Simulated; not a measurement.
# K2Eu2In2O7, a composed functional: a self-consistent calculation at fixed positions

Program: an electronic-structure code (development build), plane waves with its own PAW datasets. The cell is a known structure type with other elements put in, at an estimated volume. It was generated, and needn't be a real material.

## Input

Lengths are in Å, energies in eV and positions fractional. Keys for the starting density, mixing and convergence are left out.

```yaml
crystal:
  lattice:
    - [5.84922559, 0.0, 0.0]
    - [-2.9246128, 5.06558022, 0.0]
    - [0.0, 0.0, 8.35455339]
  atoms:
    - { symbol: K, position: [0.33333, 0.66667, 0.58969] }
    - { symbol: K, position: [0.66667, 0.33333, 0.41031] }
    - { symbol: Eu, position: [0.33333, 0.66667, 0.15516] }
    - { symbol: Eu, position: [0.66667, 0.33333, 0.84484] }
    - { symbol: In, position: [0.0, 0.0, 0.21158] }
    - { symbol: In, position: [0.0, 0.0, 0.78842] }
    - { symbol: O, position: [0.16874, 0.83126, 0.2895] }
    - { symbol: O, position: [0.16874, 0.33748, 0.2895] }
    - { symbol: O, position: [0.66252, 0.83126, 0.2895] }
    - { symbol: O, position: [0.83126, 0.16874, 0.7105] }
    - { symbol: O, position: [0.33748, 0.16874, 0.7105] }
    - { symbol: O, position: [0.83126, 0.66252, 0.7105] }
    - { symbol: O, position: [0.0, 0.0, 0.0] }
kpoints:
  mp_grid: { grid: [4, 4, 2], shift: [0.0, 0.0, 0.5] }
magnetization:
  spin_polarized: false
scf:
  occupations: { method: fermi_dirac }
  lower_state_search: standard
hamiltonian:
  pseudopotentials: { kind: paw }
  xc: { exchange: r2scan, correlation: pbe }
basis:
  ecutwfc: 500
```

## Result

- Free energy: -35834.7402 eV per cell, -2756.5185 eV per atom (its zero depends on the PAW datasets)
- Energy extrapolated to zero smearing: -35834.7393 eV per cell
- Valence electrons: 120
- k-points at the start of the run: 5
- Spin: not polarised

Electrons near each atom are the smooth valence density's integral over a sphere (radii in Å: K 1.40, Eu 1.40, In 1.40, O 0.95). The spheres may overlap, only waves up to 11 Å⁻¹ are summed, and the values aren't ionic charges.

| Atom | Electrons |
|---|---|
| K 1 | 7.81 |
| K 2 | 7.81 |
| Eu 3 | 15.37 |
| Eu 4 | 15.37 |
| In 5 | 13.38 |
| In 6 | 13.38 |
| O 7 | 5.87 |
| O 8 | 5.87 |
| O 9 | 5.87 |
| O 10 | 5.87 |
| O 11 | 5.87 |
| O 12 | 5.87 |
| O 13 | 6.02 |

Long-wave Fourier components of the smooth valence density, as its integral over the cell times exp(-iG·r), in electrons:

| h k l | d, Å | Re | Im |
|---|---|---|---|
| 0 0 1 | 8.355 | 6.09 | 0.00 |
| 0 1 0 | 5.066 | 11.1 | 0.00 |
| 1 -1 0 | 5.066 | 11.1 | 0.00 |
| 1 0 0 | 5.066 | 11.1 | 0.00 |
| 0 1 1 | 4.332 | 28.8 | 0.00 |
| 0 1 -1 | 4.332 | -13.8 | 0.00 |
| 1 0 1 | 4.332 | -13.8 | 0.00 |
| 1 0 -1 | 4.332 | 28.8 | 0.00 |
| 1 -1 1 | 4.332 | 28.8 | 0.00 |
| 1 -1 -1 | 4.332 | -13.8 | 0.00 |
| 0 0 2 | 4.177 | -43.4 | 0.00 |
| 0 1 2 | 3.223 | 9.38 | 0.00 |
| 0 1 -2 | 3.223 | -32.5 | 0.00 |
| 1 0 2 | 3.223 | -32.5 | 0.00 |

This state isn't known to be the ground state.
